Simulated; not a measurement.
# H2Rb2C, PBE0: a self-consistent calculation at fixed positions

Program: an electronic-structure code (development build), plane waves with its own PAW datasets. The cell is a known structure type with other elements put in, then strained and with its atoms displaced. It was generated, and needn't be a real material.

## Input

Lengths are in Å, energies in eV and positions fractional. Keys for the starting density, mixing and convergence are left out.

```yaml
crystal:
  lattice:
    - [2.070047, 3.687405, -0.026025]
    - [-2.060636, 3.681971, 0.054378]
    - [-0.131908, 0.026855, 6.595304]
  atoms:
    - { symbol: H, position: [0.33704, 0.322637, 0.590206] }
    - { symbol: H, position: [0.689484, 0.652932, 0.392269] }
    - { symbol: Rb, position: [0.391028, 0.314001, 0.202629] }
    - { symbol: Rb, position: [0.709199, 0.665279, 0.770748] }
    - { symbol: C, position: [0.995626, 0.03264, 0.001661] }
kpoints:
  mp_grid: { grid: [3, 3, 2], shift: [0, 0, 0] }
magnetization:
  spin_polarized: false
scf:
  occupations: { method: fermi_dirac, width: 0.0953 }
hamiltonian:
  pseudopotentials: { kind: paw }
  xc: pbe0
basis:
  ecutwfc: 420
```

## Result

The hybrid ran on the mesh above. Its free energy and density were then corrected to a 5×5×3 mesh, by adding the change that a PBE run showed between the two meshes.

- Free energy: -6812.1810 eV per cell, -1362.4362 eV per atom (its zero depends on the PAW datasets)
- Valence electrons: 24
- k-points at the start of the run: 10
- Spin: not polarised

Electrons near each atom are the smooth valence density's integral over a sphere (radii in Å: H 0.66, Rb 1.40, C 1.06). The spheres may overlap, only waves up to 11 Å⁻¹ are summed, and the values aren't ionic charges.

| Atom | Electrons |
|---|---|
| H 1 | 0.57 |
| H 2 | 0.56 |
| Rb 3 | 7.53 |
| Rb 4 | 7.53 |
| C 5 | 3.12 |

Long-wave Fourier components of the smooth valence density, as its integral over the cell times exp(-iG·r), in electrons:

| h k l | d, Å | Re | Im |
|---|---|---|---|
| 0 0 1 | 6.591 | 5.01 | 0.12 |
| 1 1 0 | 3.685 | -3.59 | 0.86 |
| 1 0 0 | 3.606 | -3.32 | 1.88 |
| 0 1 0 | 3.597 | -2.87 | -0.94 |
| 0 0 2 | 3.296 | -5.32 | -1.42 |
| 1 1 1 | 3.227 | 8.54 | -1.51 |
| 0 1 1 | 3.210 | -4.88 | -1.61 |
| 1 1 -1 | 3.205 | -4.22 | 2.32 |
| 1 0 -1 | 3.205 | 8.19 | -2.29 |
| 1 0 1 | 3.124 | -4.28 | 1.90 |
| 0 1 -1 | 3.108 | 8.98 | -0.60 |
| 0 1 2 | 2.478 | 0.63 | -0.53 |
| 1 0 -2 | 2.471 | 7.47 | -2.52 |
| 1 1 2 | 2.466 | 7.04 | -0.58 |

This state isn't known to be the ground state.
